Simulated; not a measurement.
# Sn7, r2SCAN: a self-consistent calculation at fixed positions

Program: an electronic-structure code (development build), plane waves with its own PAW datasets. The system is an isolated atom, molecule or cluster in a periodic box.

## Input

Lengths are in Å, energies in eV and positions fractional. Keys for the starting density, mixing and convergence are left out.

```yaml
crystal:
  lattice:
    - [13.165484, 0.0, 0.0]
    - [0.0, 13.165484, 0.0]
    - [0.0, 0.0, 13.165484]
  atoms:
    - { symbol: Sn, position: [0.5, 0.5, 0.5] }
    - { symbol: Sn, position: [0.663517926, 0.5, 0.663517926] }
    - { symbol: Sn, position: [0.336482074, 0.663517926, 0.5] }
    - { symbol: Sn, position: [0.663517926, 0.5, 0.336482074] }
    - { symbol: Sn, position: [0.663517926, 0.663517926, 0.5] }
    - { symbol: Sn, position: [0.336482074, 0.5, 0.663517926] }
    - { symbol: Sn, position: [0.336482074, 0.5, 0.336482074] }
kpoints:
  mp_grid: { grid: [1, 1, 1], shift: [0.0, 0.0, 0.0] }
magnetization:
  spin_polarized: false
scf:
  occupations: { method: methfessel_paxton, width: 0.0217 }
  lower_state_search: "off"
hamiltonian:
  pseudopotentials: { kind: paw }
  xc: r2scan
basis:
  ecutwfc: 500
```

## Result

- Free energy: -42262.3353 eV per cell, -6037.4765 eV per atom (its zero depends on the PAW datasets)
- Energy extrapolated to zero smearing: -42262.3353 eV per cell
- Valence electrons: 98
- k-points at the start of the run: 1
- Spin: not polarised

Electrons near each atom are the smooth valence density's integral over a sphere (radii in Å: Sn 1.40). The spheres may overlap, only waves up to 11 Å⁻¹ are summed, and the values aren't ionic charges.

| Atom | Electrons |
|---|---|
| Sn 1 | 12.23 |
| Sn 2 | 12.00 |
| Sn 3 | 12.10 |
| Sn 4 | 12.00 |
| Sn 5 | 12.10 |
| Sn 6 | 12.00 |
| Sn 7 | 12.00 |

Long-wave Fourier components of the smooth valence density, as its integral over the cell times exp(-iG·r), in electrons:

| h k l | d, Å | Re | Im |
|---|---|---|---|
| 0 0 1 | 13.165 | -68.6 | 0.00 |
| 0 1 0 | 13.165 | -81.4 | 23.2 |
| 1 0 0 | 13.165 | -55.4 | 0.00 |
| 0 1 1 | 9.309 | 53.6 | -22.5 |
| 0 1 -1 | 9.309 | 53.6 | -22.5 |
| 1 0 1 | 9.309 | 40.5 | 0.00 |
| 1 0 -1 | 9.309 | 40.5 | 0.00 |
| 1 1 0 | 9.309 | 47.0 | -11.5 |
| 1 -1 0 | 9.309 | 47.0 | 11.5 |
| 1 1 1 | 7.601 | -32.8 | 11.2 |
| 1 1 -1 | 7.601 | -32.8 | 11.2 |
| 1 -1 1 | 7.601 | -32.8 | -11.2 |
| 1 -1 -1 | 7.601 | -32.8 | -11.2 |
| 0 0 2 | 6.583 | 14.3 | 0.00 |

This state isn't known to be the ground state.
